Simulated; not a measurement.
# FSi, PBE: a self-consistent calculation at fixed positions

Program: an electronic-structure code (development build), plane waves with its own PAW datasets. The system is an isolated atom, molecule or cluster in a periodic box.

## Input

Lengths are in Å, energies in eV and positions fractional. Keys for the starting density, mixing and convergence are left out.

```yaml
crystal:
  lattice:
    - [9.528112, 0.0, 0.0]
    - [0.0, 10.297059, 0.0]
    - [0.0, 0.0, 9.372103]
  atoms:
    - { symbol: F, position: [0.457208967, 0.435449841, 0.532596103], spin: 0.5 }
    - { symbol: Si, position: [0.542791033, 0.564550159, 0.467403897], spin: 0.5 }
kpoints:
  mp_grid: { grid: [1, 1, 1], shift: [0.0, 0.0, 0.0] }
magnetization:
  spin_polarized: true
scf:
  occupations: { method: gaussian, width: 0.0172 }
hamiltonian:
  pseudopotentials: { kind: paw }
  xc: pbe
basis:
  ecutwfc: 420
```

## Result

- Free energy: -1442.0084 eV per cell, -721.0042 eV per atom (its zero depends on the PAW datasets)
- Energy extrapolated to zero smearing: -1442.0084 eV per cell
- Valence electrons: 11
- k-points at the start of the run: 1
- Spin: collinear
- Total spin moment of the cell: about 1.0 μB

Electrons near each atom are the smooth valence density's integral over a sphere (radii in Å: F 0.96, Si 1.40). The spheres may overlap, only waves up to 11 Å⁻¹ are summed, and the values aren't ionic charges. The spin moments are the program's own, from other spheres that don't overlap.

| Atom | Electrons | Spin moment, μB |
|---|---|---|
| F 1 | 6.72 | 0.05 |
| Si 2 | 3.53 | 0.09 |

Long-wave Fourier components of the smooth valence density, as its integral over the cell times exp(-iG·r), in electrons:

| h k l | d, Å | Re | Im |
|---|---|---|---|
| 0 1 0 | 10.297 | -9.50 | -1.41 |
| 1 0 0 | 9.528 | -9.92 | -0.95 |
| 0 0 1 | 9.372 | -10.1 | 0.73 |
| 1 1 0 | 6.994 | 7.57 | 2.34 |
| 1 -1 0 | 6.994 | 9.60 | -0.53 |
| 0 1 1 | 6.931 | 9.47 | 0.78 |
| 0 1 -1 | 6.931 | 7.96 | 2.13 |
| 1 0 1 | 6.682 | 9.77 | 0.23 |
| 1 0 -1 | 6.682 | 8.48 | 1.80 |
| 1 1 1 | 5.605 | -8.24 | -1.75 |
| 1 1 -1 | 5.605 | -5.73 | -3.08 |
| 1 -1 1 | 5.605 | -8.74 | 1.29 |
| 1 -1 -1 | 5.605 | -8.96 | -0.29 |
| 0 2 0 | 5.149 | 6.00 | 3.01 |

This state isn't known to be the ground state.
